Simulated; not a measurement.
# ReRh2P2, r2SCAN: a self-consistent calculation at fixed positions

Program: an electronic-structure code (development build), plane waves with its own PAW datasets. The cell is a known structure type with other elements put in, then strained and with its atoms displaced. It was generated, and needn't be a real material.

## Input

Lengths are in Å, energies in eV and positions fractional. Keys for the starting density, mixing and convergence are left out.

```yaml
crystal:
  lattice:
    - [0.029851, 3.450445, 0.009135]
    - [3.488711, 0.029851, 0.015827]
    - [1.732823, 1.724877, -5.860262]
  atoms:
    - { symbol: Re, position: [0.985183, 0.008312, 0.008176] }
    - { symbol: Rh, position: [0.746674, 0.220785, 0.494831] }
    - { symbol: Rh, position: [0.264345, 0.768314, 0.487122] }
    - { symbol: P, position: [0.365955, 0.358664, 0.277998] }
    - { symbol: P, position: [0.649497, 0.650865, 0.722871] }
kpoints:
  mp_grid: { grid: [5, 5, 3], shift: [0.0, 0.0, 0.5] }
magnetization:
  spin_polarized: false
scf:
  occupations: { method: fermi_dirac, width: 0.053 }
  lower_state_search: "off"
hamiltonian:
  pseudopotentials: { kind: paw }
  xc: r2scan
basis:
  ecutwfc: 500
```

## Result

- Free energy: -25224.7727 eV per cell, -5044.9545 eV per atom (its zero depends on the PAW datasets)
- Energy extrapolated to zero smearing: -25224.7536 eV per cell
- Valence electrons: 59
- k-points at the start of the run: 38
- Spin: not polarised

Electrons near each atom are the smooth valence density's integral over a sphere (radii in Å: Re 1.40, Rh 1.40, P 1.39). The spheres may overlap, only waves up to 11 Å⁻¹ are summed, and the values aren't ionic charges.

| Atom | Electrons |
|---|---|
| Re 1 | 13.16 |
| Rh 2 | 17.70 |
| Rh 3 | 17.68 |
| P 4 | 6.07 |
| P 5 | 5.67 |

Long-wave Fourier components of the smooth valence density, as its integral over the cell times exp(-iG·r), in electrons:

| h k l | d, Å | Re | Im |
|---|---|---|---|
| 0 0 1 | 5.872 | -18.4 | -2.34 |
| 0 1 0 | 3.352 | 9.95 | -0.28 |
| 0 1 1 | 3.336 | 3.17 | -1.13 |
| 1 0 0 | 3.315 | 5.00 | 1.04 |
| 1 0 1 | 3.306 | 6.92 | 0.55 |
| 0 0 2 | 2.936 | 25.9 | 1.58 |
| 0 1 -1 | 2.616 | 5.91 | 0.02 |
| 1 0 -1 | 2.595 | 10.5 | 0.78 |
| 0 1 2 | 2.593 | 10.8 | -0.88 |
| 1 0 2 | 2.582 | 8.79 | -0.19 |
| 1 1 1 | 2.474 | -9.11 | -1.24 |
| 1 -1 0 | 2.432 | -9.30 | 2.09 |
| 1 1 0 | 2.288 | 21.2 | 0.31 |
| 1 1 2 | 2.272 | 21.3 | 1.46 |

This state isn't known to be the ground state.
